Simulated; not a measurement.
# Ta2Na2Sb2, revPBE: a self-consistent calculation at fixed positions

Program: an electronic-structure code (development build), plane waves with its own PAW datasets. The cell is a known structure type with other elements put in, at an estimated volume. It was generated, and needn't be a real material.

## Input

Lengths are in Å, energies in eV and positions fractional. Keys for the starting density, mixing and convergence are left out.

```yaml
crystal:
  lattice:
    - [4.641775, 0.0, 0.0]
    - [0.0, 4.641775, 0.0]
    - [0.0, 0.0, 7.621569]
  atoms:
    - { symbol: Ta, position: [0.0, 0.0, 0.0] }
    - { symbol: Ta, position: [0.5, 0.5, 0.0] }
    - { symbol: Na, position: [0.5, 0.0, 0.63839] }
    - { symbol: Na, position: [0.0, 0.5, 0.36161] }
    - { symbol: Sb, position: [0.5, 0.0, 0.22429] }
    - { symbol: Sb, position: [0.0, 0.5, 0.77571] }
kpoints:
  mp_grid: { grid: [4, 4, 3], shift: [0.5, 0.5, 0.0] }
magnetization:
  spin_polarized: false
scf:
  occupations: { method: gaussian, width: 0.0157 }
  lower_state_search: "off"
hamiltonian:
  pseudopotentials: { kind: paw }
  xc: revpbe
basis:
  ecutwfc: 420
```

## Result

- Free energy: -35840.2164 eV per cell, -5973.3694 eV per atom (its zero depends on the PAW datasets)
- Energy extrapolated to zero smearing: -35840.2157 eV per cell
- Valence electrons: 74
- k-points at the start of the run: 6
- Spin: not polarised

Electrons near each atom are the smooth valence density's integral over a sphere (radii in Å: Ta 1.40, Na 1.40, Sb 1.40). The spheres may overlap, only waves up to 11 Å⁻¹ are summed, and the values aren't ionic charges.

| Atom | Electrons |
|---|---|
| Ta 1 | 10.94 |
| Ta 2 | 10.94 |
| Na 3 | 8.23 |
| Na 4 | 8.23 |
| Sb 5 | 13.26 |
| Sb 6 | 13.26 |

Long-wave Fourier components of the smooth valence density, as its integral over the cell times exp(-iG·r), in electrons:

| h k l | d, Å | Re | Im |
|---|---|---|---|
| 0 0 1 | 7.622 | 16.7 | 0.00 |
| 0 1 1 | 3.964 | 0.00 | -10.2 |
| 0 1 -1 | 3.964 | 0.00 | 10.2 |
| 1 0 1 | 3.964 | 0.00 | 10.2 |
| 1 0 -1 | 3.964 | 0.00 | -10.2 |
| 0 0 2 | 3.811 | -6.06 | 0.00 |
| 1 1 0 | 3.282 | -18.7 | 0.00 |
| 1 -1 0 | 3.282 | -18.7 | 0.00 |
| 1 1 1 | 3.015 | 18.8 | 0.00 |
| 1 1 -1 | 3.015 | 18.8 | 0.00 |
| 1 -1 1 | 3.015 | 18.8 | 0.00 |
| 1 -1 -1 | 3.015 | 18.8 | 0.00 |
| 0 1 2 | 2.945 | 0.00 | -18.4 |
| 0 1 -2 | 2.945 | 0.00 | 18.4 |

This state isn't known to be the ground state.
